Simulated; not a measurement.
# Ge2Ir2Tb, PBE: a self-consistent calculation at fixed positions

Program: an electronic-structure code (development build), plane waves with its own PAW datasets. The cell is a known structure type with other elements put in, then strained and with its atoms displaced. It was generated, and needn't be a real material.

## Input

Lengths are in Å, energies in eV and positions fractional. Keys for the starting density, mixing and convergence are left out.

```yaml
crystal:
  lattice:
    - [0.025714, 4.280693, -0.072134]
    - [4.156254, 0.025714, -0.015533]
    - [2.110371, 2.24324, -5.206843]
  atoms:
    - { symbol: Ge, position: [0.339312, 0.358417, 0.247845] }
    - { symbol: Ge, position: [0.655151, 0.619619, 0.737109] }
    - { symbol: Ir, position: [0.787511, 0.284572, 0.553931] }
    - { symbol: Ir, position: [0.245131, 0.751891, 0.565489] }
    - { symbol: Tb, position: [0.0558, 0.980223, 0.025883] }
kpoints:
  mp_grid: { grid: [5, 5, 4], shift: [0.5, 0.5, 0.5] }
magnetization:
  spin_polarized: false
scf:
  occupations: { method: fermi_dirac }
  lower_state_search: "off"
hamiltonian:
  pseudopotentials: { kind: paw }
  xc: pbe
basis:
  ecutwfc: 420
```

## Result

- Free energy: -42399.9469 eV per cell, -8479.9894 eV per atom (its zero depends on the PAW datasets)
- Energy extrapolated to zero smearing: -42399.5231 eV per cell
- Valence electrons: 81
- k-points at the start of the run: 50
- Spin: not polarised

Electrons near each atom are the smooth valence density's integral over a sphere (radii in Å: Ge 1.40, Ir 1.40, Tb 1.40). The spheres may overlap, only waves up to 11 Å⁻¹ are summed, and the values aren't ionic charges.

| Atom | Electrons |
|---|---|
| Ge 1 | 13.32 |
| Ge 2 | 14.42 |
| Ir 3 | 16.46 |
| Ir 4 | 16.14 |
| Tb 5 | 16.86 |

Long-wave Fourier components of the smooth valence density, as its integral over the cell times exp(-iG·r), in electrons:

| h k l | d, Å | Re | Im |
|---|---|---|---|
| 0 0 1 | 5.161 | -11.6 | 7.76 |
| 1 0 1 | 4.001 | -8.11 | -6.95 |
| 1 0 0 | 3.905 | 4.21 | -5.32 |
| 0 1 1 | 3.865 | -0.21 | -3.06 |
| 0 1 0 | 3.846 | -3.80 | 0.96 |
| 1 1 1 | 2.999 | 13.3 | 9.13 |
| 1 -1 0 | 2.963 | 9.38 | -6.56 |
| 1 0 2 | 2.727 | 20.0 | -6.35 |
| 0 1 2 | 2.660 | 22.8 | 0.45 |
| 0 1 -1 | 2.641 | 25.8 | 3.91 |
| 1 0 -1 | 2.637 | 22.7 | -3.26 |
| 1 1 2 | 2.627 | 21.5 | -18.9 |
| 1 -1 1 | 2.591 | 26.5 | -12.1 |
| 0 0 2 | 2.580 | 4.25 | -16.3 |

This state isn't known to be the ground state.
